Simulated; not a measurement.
# Lu2Ga2Au2, PBE: a self-consistent calculation at fixed positions

Program: an electronic-structure code (development build), plane waves with its own PAW datasets. The cell is a known structure type with other elements put in, then strained and with its atoms displaced. It was generated, and needn't be a real material.

## Input

Lengths are in Å, energies in eV and positions fractional. Keys for the starting density, mixing and convergence are left out.

```yaml
crystal:
  lattice:
    - [2.12383, 3.689086, 0.002564]
    - [-2.121823, 3.687927, -0.003526]
    - [0.010207, -0.000931, 7.138817]
  atoms:
    - { symbol: Lu, position: [0.952498, 0.993853, 0.009832] }
    - { symbol: Lu, position: [0.982163, 0.005981, 0.51647] }
    - { symbol: Ga, position: [0.285475, 0.391481, 0.318712] }
    - { symbol: Ga, position: [0.328103, 0.368234, 0.728395] }
    - { symbol: Au, position: [0.656188, 0.729174, 0.212565] }
    - { symbol: Au, position: [0.635609, 0.707878, 0.782345] }
kpoints:
  mp_grid: { grid: [5, 5, 3], shift: [0.5, 0.5, 0.5] }
magnetization:
  spin_polarized: false
scf:
  occupations: { method: fermi_dirac, width: 0.0981 }
  lower_state_search: "off"
hamiltonian:
  pseudopotentials: { kind: paw }
  xc: pbe
basis:
  ecutwfc: 420
```

## Result

- Free energy: -63332.7426 eV per cell, -10555.4571 eV per atom (its zero depends on the PAW datasets)
- Energy extrapolated to zero smearing: -63332.6956 eV per cell
- Valence electrons: 114
- k-points at the start of the run: 38
- Spin: not polarised

Electrons near each atom are the smooth valence density's integral over a sphere (radii in Å: Lu 1.40, Ga 1.40, Au 1.40). The spheres may overlap, only waves up to 11 Å⁻¹ are summed, and the values aren't ionic charges.

| Atom | Electrons |
|---|---|
| Lu 1 | 23.06 |
| Lu 2 | 22.97 |
| Ga 3 | 12.43 |
| Ga 4 | 12.54 |
| Au 5 | 18.17 |
| Au 6 | 18.19 |

Long-wave Fourier components of the smooth valence density, as its integral over the cell times exp(-iG·r), in electrons:

| h k l | d, Å | Re | Im |
|---|---|---|---|
| 0 0 1 | 7.139 | 0.92 | 2.07 |
| 1 1 0 | 3.688 | 11.4 | 5.96 |
| 1 0 0 | 3.681 | 13.7 | 10.7 |
| 0 1 0 | 3.679 | 18.2 | 13.0 |
| 0 0 2 | 3.569 | -3.12 | -2.10 |
| 1 1 -1 | 3.277 | -3.60 | -8.17 |
| 1 1 1 | 3.277 | -1.04 | -0.36 |
| 1 0 1 | 3.275 | -1.50 | 9.62 |
| 0 1 -1 | 3.274 | 1.20 | 10.7 |
| 1 0 -1 | 3.268 | -3.30 | 15.8 |
| 0 1 1 | 3.267 | 4.90 | 9.63 |
| 1 0 2 | 2.565 | 51.5 | -1.16 |
| 1 1 -2 | 2.565 | 48.8 | 13.1 |
| 0 1 -2 | 2.565 | 40.6 | 0.61 |

This state isn't known to be the ground state.
